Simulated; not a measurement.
# In4YLi, r2SCAN: a self-consistent calculation at fixed positions

Program: an electronic-structure code (development build), plane waves with its own PAW datasets. The cell is a known structure type with other elements put in, then strained and with its atoms displaced. It was generated, and needn't be a real material.

## Input

Lengths are in Å, energies in eV and positions fractional. Keys for the starting density, mixing and convergence are left out.

```yaml
crystal:
  lattice:
    - [4.722966, 0.022994, 0.011128]
    - [-2.34157, 4.091979, -0.042098]
    - [0.017713, -0.067152, 7.465828]
  atoms:
    - { symbol: In, position: [0.682432, 0.36947, 0.220446] }
    - { symbol: In, position: [0.663148, 0.314749, 0.765128] }
    - { symbol: In, position: [0.363312, 0.675968, 0.312547] }
    - { symbol: In, position: [0.343692, 0.695049, 0.696046] }
    - { symbol: "Y", position: [0.027017, 0.031861, 0.011151] }
    - { symbol: Li, position: [0.006567, 0.018092, 0.505294] }
kpoints:
  mp_grid: { grid: [5, 5, 3], shift: [0.5, 0.0, 0.0] }
magnetization:
  spin_polarized: false
scf:
  occupations: { method: fermi_dirac, width: 0.017 }
  lower_state_search: "off"
hamiltonian:
  pseudopotentials: { kind: paw }
  xc: r2scan
basis:
  ecutwfc: 500
```

## Result

- Free energy: -26514.3841 eV per cell, -4419.0640 eV per atom (its zero depends on the PAW datasets)
- Energy extrapolated to zero smearing: -26514.3837 eV per cell
- Valence electrons: 66
- k-points at the start of the run: 38
- Spin: not polarised

Electrons near each atom are the smooth valence density's integral over a sphere (radii in Å: In 1.40, Y 1.40, Li 1.40). The spheres may overlap, only waves up to 11 Å⁻¹ are summed, and the values aren't ionic charges.

| Atom | Electrons |
|---|---|
| In 1 | 11.64 |
| In 2 | 11.62 |
| In 3 | 11.60 |
| In 4 | 11.62 |
| Y 5 | 8.79 |
| Li 6 | 2.49 |

Long-wave Fourier components of the smooth valence density, as its integral over the cell times exp(-iG·r), in electrons:

| h k l | d, Å | Re | Im |
|---|---|---|---|
| 0 0 1 | 7.465 | 1.67 | -0.21 |
| 1 0 0 | 4.111 | -11.3 | 0.40 |
| 0 1 0 | 4.103 | -8.77 | 0.13 |
| 1 -1 0 | 4.076 | -9.34 | 0.29 |
| 0 0 2 | 3.732 | -22.1 | -1.90 |
| 0 1 -1 | 3.623 | 4.09 | -11.7 |
| 1 0 -1 | 3.608 | 5.76 | 6.88 |
| 1 -1 1 | 3.597 | 6.11 | -11.5 |
| 1 0 1 | 3.594 | 7.88 | 5.56 |
| 0 1 1 | 3.569 | 6.18 | -5.84 |
| 1 -1 -1 | 3.558 | 6.04 | -3.67 |
| 0 1 -2 | 2.786 | 18.7 | 0.71 |
| 1 -1 2 | 2.771 | 15.7 | 3.11 |
| 1 0 -2 | 2.770 | 17.7 | -3.19 |

This state isn't known to be the ground state.
